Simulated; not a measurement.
# GdSe, B3LYP: a self-consistent calculation at fixed positions

Program: an electronic-structure code (development build), plane waves with its own PAW datasets. The cell is strained, with displaced atoms. It was generated, and needn't be a real material.

## Input

Lengths are in Å, energies in eV and positions fractional. Keys for the starting density, mixing and convergence are left out.

```yaml
crystal:
  lattice:
    - [-0.015784, 2.861741, 2.880914]
    - [2.82973, -0.041815, 2.906945]
    - [2.802468, 2.860509, -0.014552]
  atoms:
    - { symbol: Gd, position: [0.953062, 0.007393, 0.077775], spin: 7.0 }
    - { symbol: Se, position: [0.453282, 0.650704, 0.46419], spin: 0.0 }
kpoints:
  mp_grid: { grid: [3, 3, 3], shift: [0, 0, 0] }
magnetization:
  spin_polarized: true
scf:
  occupations: { method: fermi_dirac, width: 0.1261 }
hamiltonian:
  pseudopotentials: { kind: paw }
  xc: b3lyp
basis:
  ecutwfc: 420
```

## Result

The hybrid ran on the mesh above. Its free energy and density were then corrected to a 5×5×5 mesh, by adding the change that a BLYP run showed between the two meshes.

- Free energy: -14828.1761 eV per cell, -7414.0881 eV per atom (its zero depends on the PAW datasets)
- Valence electrons: 34
- k-points at the start of the run: 14
- Spin: collinear
- Total spin moment of the cell: about 7.2 μB

Electrons near each atom are the smooth valence density's integral over a sphere (radii in Å: Gd 1.40, Se 1.40). The spheres may overlap, only waves up to 11 Å⁻¹ are summed, and the values aren't ionic charges. The spin moments are the program's own, from other spheres that don't overlap.

| Atom | Electrons | Spin moment, μB |
|---|---|---|
| Gd 1 | 15.92 | 6.95 |
| Se 2 | 15.43 | -0.03 |

Long-wave Fourier components of the smooth valence density, as its integral over the cell times exp(-iG·r), in electrons:

| h k l | d, Å | Re | Im |
|---|---|---|---|
| 0 1 0 | 3.349 | 4.57 | 9.02 |
| 1 0 0 | 3.309 | -0.41 | -0.12 |
| 0 0 1 | 3.306 | -1.40 | -7.94 |
| 1 1 1 | 3.284 | 0.31 | 2.17 |
| 1 1 0 | 2.901 | 18.3 | -4.01 |
| 1 0 1 | 2.882 | 19.1 | 3.34 |
| 0 1 1 | 2.824 | 16.4 | -12.0 |
| 0 1 -1 | 2.059 | 9.27 | -4.53 |
| 1 -1 0 | 2.032 | 8.83 | 9.74 |
| 2 1 1 | 2.030 | 14.4 | -0.70 |
| 1 2 1 | 2.027 | 7.88 | -9.64 |
| 1 0 -1 | 2.020 | 12.5 | 5.17 |
| 1 1 2 | 2.002 | 12.5 | -5.89 |
| 1 2 0 | 1.755 | 5.30 | 7.75 |

This state isn't known to be the ground state.
